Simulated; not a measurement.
# Br8Ta2, Hartree-Fock: a self-consistent calculation at fixed positions

Program: an electronic-structure code (development build), plane waves with its own PAW datasets. The cell is a known structure type with other elements put in, then strained and with its atoms displaced. It was generated, and needn't be a real material.

## Input

Lengths are in Å, energies in eV and positions fractional. Keys for the starting density, mixing and convergence are left out.

```yaml
crystal:
  lattice:
    - [0.021462, 7.221852, 0.00741]
    - [6.324695, -3.59208, -0.022142]
    - [-0.555066, 3.602518, -6.532043]
  atoms:
    - { symbol: Br, position: [0.183122, 0.2091, 0.840772] }
    - { symbol: Br, position: [0.818108, 0.798976, 0.162271] }
    - { symbol: Br, position: [0.288628, 0.73965, 0.167928] }
    - { symbol: Br, position: [0.70805, 0.234211, 0.834123] }
    - { symbol: Br, position: [0.269598, 0.73736, 0.713219] }
    - { symbol: Br, position: [0.217215, 0.245952, 0.296479] }
    - { symbol: Br, position: [0.706808, 0.230662, 0.302438] }
    - { symbol: Br, position: [0.762514, 0.737836, 0.697135] }
    - { symbol: Ta, position: [0.272296, 0.983453, 0.001528] }
    - { symbol: Ta, position: [0.735264, 0.002498, 0.010159] }
kpoints:
  mp_grid: { grid: [2, 2, 2], shift: [0, 0, 0] }
magnetization:
  spin_polarized: false
scf:
  occupations: { method: fermi_dirac }
hamiltonian:
  pseudopotentials: { kind: paw }
  xc: hf
basis:
  ecutwfc: 420
```

## Result

The hybrid ran on the mesh above. Its free energy and density were then corrected to a 3×3×3 mesh, by adding the change that a PBE run showed between the two meshes.

- Free energy: -41571.2062 eV per cell, -4157.1206 eV per atom (its zero depends on the PAW datasets)
- Valence electrons: 82
- k-points at the start of the run: 8
- Spin: not polarised

Electrons near each atom are the smooth valence density's integral over a sphere (radii in Å: Br 1.40, Ta 1.40). The spheres may overlap, only waves up to 11 Å⁻¹ are summed, and the values aren't ionic charges.

| Atom | Electrons |
|---|---|
| Br 1 | 6.22 |
| Br 2 | 6.29 |
| Br 3 | 6.23 |
| Br 4 | 6.24 |
| Br 5 | 6.27 |
| Br 6 | 6.23 |
| Br 7 | 6.30 |
| Br 8 | 6.20 |
| Ta 9 | 10.92 |
| Ta 10 | 10.96 |

Long-wave Fourier components of the smooth valence density, as its integral over the cell times exp(-iG·r), in electrons:

| h k l | d, Å | Re | Im |
|---|---|---|---|
| 0 0 1 | 6.537 | 26.5 | -0.73 |
| 0 1 0 | 6.313 | 24.5 | 0.92 |
| 1 0 0 | 5.762 | -1.20 | -0.06 |
| 1 -1 1 | 5.730 | -2.13 | 0.51 |
| 1 0 1 | 5.571 | -1.46 | -0.69 |
| 1 -1 0 | 5.557 | -3.10 | 1.62 |
| 0 1 -1 | 4.743 | 22.4 | 2.52 |
| 0 1 1 | 4.363 | 16.3 | -0.72 |
| 1 0 -1 | 3.656 | -0.91 | -0.52 |
| 1 -1 2 | 3.644 | -0.79 | -1.44 |
| 2 -1 1 | 3.611 | -14.3 | 0.74 |
| 1 1 0 | 3.580 | 0.36 | 1.21 |
| 1 -2 1 | 3.561 | -1.66 | 0.28 |
| 1 -1 -1 | 3.511 | -3.59 | 0.66 |

This state isn't known to be the ground state.
